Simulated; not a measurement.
# Bi2Mg2K, PBE: a self-consistent calculation at fixed positions

Program: an electronic-structure code (development build), plane waves with its own PAW datasets. The cell is a known structure type with other elements put in, at an estimated volume. It was generated, and needn't be a real material.

## Input

Lengths are in Å, energies in eV and positions fractional. Keys for the starting density, mixing and convergence are left out.

```yaml
crystal:
  lattice:
    - [2.431281, 4.211099, 0.0]
    - [-2.431281, 4.211099, 0.0]
    - [0.0, 0.0, 8.224333]
  atoms:
    - { symbol: Bi, position: [0.3333, 0.3334, 0.2641] }
    - { symbol: Bi, position: [0.6667, 0.6666, 0.7359] }
    - { symbol: Mg, position: [0.3333, 0.3334, 0.6274] }
    - { symbol: Mg, position: [0.6667, 0.6666, 0.3726] }
    - { symbol: K, position: [0.0, 0.0, 0.0] }
kpoints:
  mp_grid: { grid: [4, 4, 3], shift: [0.0, 0.0, 0.5] }
magnetization:
  spin_polarized: false
scf:
  occupations: { method: methfessel_paxton, width: 0.2794 }
  lower_state_search: "off"
hamiltonian:
  pseudopotentials: { kind: paw }
  xc: pbe
basis:
  ecutwfc: 420
```

## Result

- Free energy: -30179.8287 eV per cell, -6035.9657 eV per atom (its zero depends on the PAW datasets)
- Energy extrapolated to zero smearing: -30179.8239 eV per cell
- Valence electrons: 59
- k-points at the start of the run: 17
- Spin: not polarised

Electrons near each atom are the smooth valence density's integral over a sphere (radii in Å: Bi 1.40, Mg 1.40, K 1.40). The spheres may overlap, only waves up to 11 Å⁻¹ are summed, and the values aren't ionic charges.

| Atom | Electrons |
|---|---|
| Bi 1 | 12.95 |
| Bi 2 | 12.95 |
| Mg 3 | 8.85 |
| Mg 4 | 8.85 |
| K 5 | 7.85 |

Long-wave Fourier components of the smooth valence density, as its integral over the cell times exp(-iG·r), in electrons:

| h k l | d, Å | Re | Im |
|---|---|---|---|
| 0 0 1 | 8.224 | -7.34 | 0.00 |
| 0 1 0 | 4.211 | -12.3 | 0.00 |
| 1 0 0 | 4.211 | -12.3 | 0.00 |
| 1 1 0 | 4.211 | -12.3 | 0.00 |
| 0 0 2 | 4.112 | -14.7 | 0.00 |
| 0 1 1 | 3.748 | 4.94 | 0.00 |
| 0 1 -1 | 3.748 | 19.5 | 0.00 |
| 1 0 1 | 3.748 | 4.93 | 0.00 |
| 1 0 -1 | 3.748 | 19.5 | 0.00 |
| 1 1 1 | 3.748 | 19.5 | 0.00 |
| 1 1 -1 | 3.748 | 4.93 | 0.00 |
| 0 1 2 | 2.942 | 3.01 | 0.00 |
| 0 1 -2 | 2.942 | 22.5 | 0.00 |
| 1 0 2 | 2.942 | 3.00 | 0.00 |

This state isn't known to be the ground state.
